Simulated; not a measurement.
# Rh3LuB, PBE0: a self-consistent calculation at fixed positions

Program: an electronic-structure code (development build), plane waves with its own PAW datasets. The cell is strained, with displaced atoms. It was generated, and needn't be a real material.

## Input

Lengths are in Å, energies in eV and positions fractional. Keys for the starting density, mixing and convergence are left out.

```yaml
crystal:
  lattice:
    - [4.225549, -0.00353, 0.084747]
    - [-0.00353, 4.136889, -0.004819]
    - [0.084747, -0.004819, 4.104577]
  atoms:
    - { symbol: Rh, position: [0.020971, 0.443801, 0.469134], spin: 1.0 }
    - { symbol: Rh, position: [0.500438, 0.971561, 0.467216], spin: 1.0 }
    - { symbol: Rh, position: [0.412837, 0.492107, 0.046383], spin: 1.0 }
    - { symbol: Lu, position: [0.978626, 0.983825, 0.991728] }
    - { symbol: B, position: [0.502443, 0.533272, 0.527872] }
kpoints:
  mp_grid: { grid: [3, 3, 3], shift: [0, 0, 0] }
magnetization:
  spin_polarized: true
scf:
  occupations: { method: gaussian, width: 0.1017 }
  lower_state_search: full
hamiltonian:
  pseudopotentials: { kind: paw }
  xc: pbe0
basis:
  ecutwfc: 420
```

## Result

- Free energy: -34101.7040 eV per cell, -6820.3408 eV per atom (its zero depends on the PAW datasets)
- Energy extrapolated to zero smearing: -34101.7040 eV per cell
- Valence electrons: 79
- Spin: collinear
- Total spin moment of the cell: about 0.6 μB

Electrons near each atom are the smooth valence density's integral over a sphere (radii in Å: Rh 1.40, Lu 1.40, B 1.15). The spheres may overlap, only waves up to 11 Å⁻¹ are summed, and the values aren't ionic charges. The spin moments are the program's own, from other spheres that don't overlap.

| Atom | Electrons | Spin moment, μB |
|---|---|---|
| Rh 1 | 16.65 | 0.21 |
| Rh 2 | 16.69 | 0.19 |
| Rh 3 | 16.76 | 0.19 |
| Lu 4 | 22.97 | -0.02 |
| B 5 | 3.59 | -0.02 |

Long-wave Fourier components of the smooth valence density, as its integral over the cell times exp(-iG·r), in electrons:

| h k l | d, Å | Re | Im |
|---|---|---|---|
| 1 0 0 | 4.223 | 6.50 | -5.95 |
| 0 1 0 | 4.137 | 5.43 | -0.41 |
| 0 0 1 | 4.102 | 4.84 | -7.66 |
| 1 0 1 | 3.004 | 7.56 | 1.70 |
| 1 -1 0 | 2.958 | 7.79 | 12.8 |
| 1 1 0 | 2.953 | 5.80 | 5.39 |
| 0 1 -1 | 2.916 | 8.11 | -0.82 |
| 0 1 1 | 2.909 | 6.90 | 6.05 |
| 1 0 -1 | 2.884 | 11.3 | -4.98 |
| 1 -1 1 | 2.434 | 39.5 | 0.63 |
| 1 1 1 | 2.428 | 37.7 | 13.9 |
| 1 1 -1 | 2.367 | 35.6 | 9.28 |
| 1 -1 -1 | 2.365 | 34.0 | -3.12 |
| 2 0 0 | 2.111 | 30.9 | 7.91 |

This state isn't known to be the ground state.
